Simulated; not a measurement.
# RbP3Zn4, ωPBEh: a self-consistent calculation at fixed positions

Program: an electronic-structure code (development build), plane waves with its own PAW datasets. The cell is a known structure type with other elements put in, then strained and with its atoms displaced. It was generated, and needn't be a real material.

## Input

Lengths are in Å, energies in eV and positions fractional. Keys for the starting density, mixing and convergence are left out.

```yaml
crystal:
  lattice:
    - [4.036859, -0.00764, -0.004908]
    - [-0.00764, 4.011355, 0.013407]
    - [-0.012413, 0.033909, 10.211626]
  atoms:
    - { symbol: Rb, position: [0.992187, 0.994488, 0.497545] }
    - { symbol: P, position: [0.490786, 0.501207, 0.279091] }
    - { symbol: P, position: [0.496133, 0.50383, 0.727619] }
    - { symbol: P, position: [0.009701, 0.983236, 0.003191] }
    - { symbol: Zn, position: [0.000422, 0.497167, 0.151636] }
    - { symbol: Zn, position: [0.501231, 0.002893, 0.147372] }
    - { symbol: Zn, position: [0.989501, 0.494191, 0.854351] }
    - { symbol: Zn, position: [0.497235, 0.005685, 0.849403] }
kpoints:
  mp_grid: { grid: [3, 3, 1], shift: [0, 0, 0] }
magnetization:
  spin_polarized: false
scf:
  occupations: { method: fermi_dirac }
hamiltonian:
  pseudopotentials: { kind: paw }
  xc: wpbeh
basis:
  ecutwfc: 420
```

## Result

The hybrid ran on the mesh above. Its free energy and density were then corrected to a 5×5×2 mesh, by adding the change that a PBE run showed between the two meshes.

- Free energy: -18818.7627 eV per cell, -2352.3453 eV per atom (its zero depends on the PAW datasets)
- Valence electrons: 72
- k-points at the start of the run: 5
- Spin: not polarised

Electrons near each atom are the smooth valence density's integral over a sphere (radii in Å: Rb 1.40, P 1.39, Zn 1.40). The spheres may overlap, only waves up to 11 Å⁻¹ are summed, and the values aren't ionic charges.

| Atom | Electrons |
|---|---|
| Rb 1 | 7.42 |
| P 2 | 4.60 |
| P 3 | 4.63 |
| P 4 | 4.80 |
| Zn 5 | 11.38 |
| Zn 6 | 11.37 |
| Zn 7 | 11.37 |
| Zn 8 | 11.40 |

Long-wave Fourier components of the smooth valence density, as its integral over the cell times exp(-iG·r), in electrons:

| h k l | d, Å | Re | Im |
|---|---|---|---|
| 0 0 1 | 10.211 | 22.2 | -0.32 |
| 0 0 2 | 5.106 | -9.07 | 0.46 |
| 1 0 0 | 4.037 | 2.46 | 0.36 |
| 0 1 0 | 4.011 | 2.47 | -0.45 |
| 1 0 -1 | 3.757 | -1.26 | 0.40 |
| 1 0 1 | 3.751 | -2.09 | -0.58 |
| 0 1 1 | 3.742 | -1.51 | -0.34 |
| 0 1 -1 | 3.725 | -1.98 | -0.67 |
| 0 0 3 | 3.404 | -34.2 | -0.05 |
| 1 0 -2 | 3.170 | 10.8 | -0.03 |
| 0 1 2 | 3.164 | 10.6 | 0.18 |
| 1 0 2 | 3.163 | 10.1 | 0.31 |
| 0 1 -2 | 3.144 | 9.83 | 0.98 |
| 1 -1 0 | 2.851 | -24.0 | -0.64 |

This state isn't known to be the ground state.
